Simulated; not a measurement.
# Ca2Tb2P12, a composed functional: a self-consistent calculation at fixed positions

Program: an electronic-structure code (development build), plane waves with its own PAW datasets. The cell is disordered. It was generated, and needn't be a real material.

## Input

Lengths are in Å, energies in eV and positions fractional. Keys for the starting density, mixing and convergence are left out.

```yaml
crystal:
  lattice:
    - [6.546141, -0.450256, 0.304529]
    - [-0.505291, 7.401909, 0.089019]
    - [1.172078, 1.471931, 6.121532]
  atoms:
    - { symbol: Ca, position: [0.545481, 0.097154, 0.882957] }
    - { symbol: Ca, position: [0.473864, 0.742157, 0.305158] }
    - { symbol: Tb, position: [0.262097, 0.667339, 0.895119] }
    - { symbol: Tb, position: [0.076635, 0.080893, 0.753794] }
    - { symbol: P, position: [0.476121, 0.047505, 0.484354] }
    - { symbol: P, position: [0.55487, 0.471475, 0.670782] }
    - { symbol: P, position: [0.769949, 0.875981, 0.582515] }
    - { symbol: P, position: [0.213022, 0.245643, 0.274614] }
    - { symbol: P, position: [0.868676, 0.596912, 0.751688] }
    - { symbol: P, position: [0.528946, 0.374065, 0.349559] }
    - { symbol: P, position: [0.816787, 0.211281, 0.458537] }
    - { symbol: P, position: [0.901679, 0.713827, 0.21572] }
    - { symbol: P, position: [0.850572, 0.390368, 0.0955] }
    - { symbol: P, position: [0.06952, 0.487908, 0.397861] }
    - { symbol: P, position: [0.121819, 0.91567, 0.346749] }
    - { symbol: P, position: [0.83227, 0.026813, 0.203921] }
kpoints:
  mp_grid: { grid: [3, 3, 3], shift: [0.5, 0.0, 0.5] }
magnetization:
  spin_polarized: false
scf:
  occupations: { method: fermi_dirac, width: 0.022 }
  lower_state_search: "off"
hamiltonian:
  pseudopotentials: { kind: paw }
  xc:
    exchange: { pbe: { weight: 1.0, kappa: 0.636, mu: 0.1959 } }
    correlation: { pbe: { weight: 1.0, beta: 0.0528 } }
basis:
  ecutwfc: 420
```

## Result

- Free energy: -32468.9100 eV per cell, -2029.3069 eV per atom (its zero depends on the PAW datasets)
- Energy extrapolated to zero smearing: -32468.8407 eV per cell
- Valence electrons: 118
- k-points at the start of the run: 14
- Spin: not polarised

Electrons near each atom are the smooth valence density's integral over a sphere (radii in Å: Ca 1.40, Tb 1.40, P 1.39). The spheres may overlap, only waves up to 11 Å⁻¹ are summed, and the values aren't ionic charges.

| Atom | Electrons |
|---|---|
| Ca 1 | 8.61 |
| Ca 2 | 8.74 |
| Tb 3 | 16.91 |
| Tb 4 | 16.96 |
| P 5 | 4.80 |
| P 6 | 4.56 |
| P 7 | 4.83 |
| P 8 | 4.70 |
| P 9 | 4.58 |
| P 10 | 4.80 |
| P 11 | 5.12 |
| P 12 | 4.71 |
| P 13 | 4.69 |
| P 14 | 4.66 |
| P 15 | 4.74 |
| P 16 | 4.88 |

Long-wave Fourier components of the smooth valence density, as its integral over the cell times exp(-iG·r), in electrons:

| h k l | d, Å | Re | Im |
|---|---|---|---|
| 0 1 0 | 7.088 | 10.1 | 4.95 |
| 1 0 0 | 6.300 | 5.10 | -10.6 |
| 0 0 1 | 6.036 | 0.74 | 9.80 |
| 0 1 1 | 5.349 | -1.26 | 15.9 |
| 1 -1 0 | 5.238 | -3.79 | 7.29 |
| 1 0 1 | 5.035 | 10.6 | -2.71 |
| 1 1 0 | 4.313 | 15.7 | -3.41 |
| 1 1 1 | 4.240 | 7.53 | 17.1 |
| 0 1 -1 | 4.091 | -7.53 | -2.22 |
| 1 -1 1 | 3.981 | -10.1 | 5.46 |
| 1 -1 -1 | 3.932 | -16.4 | -1.18 |
| 1 0 -1 | 3.897 | -9.23 | -16.2 |
| 0 2 0 | 3.544 | 0.80 | -25.3 |
| 0 2 1 | 3.486 | 20.4 | -1.53 |

This state isn't known to be the ground state.
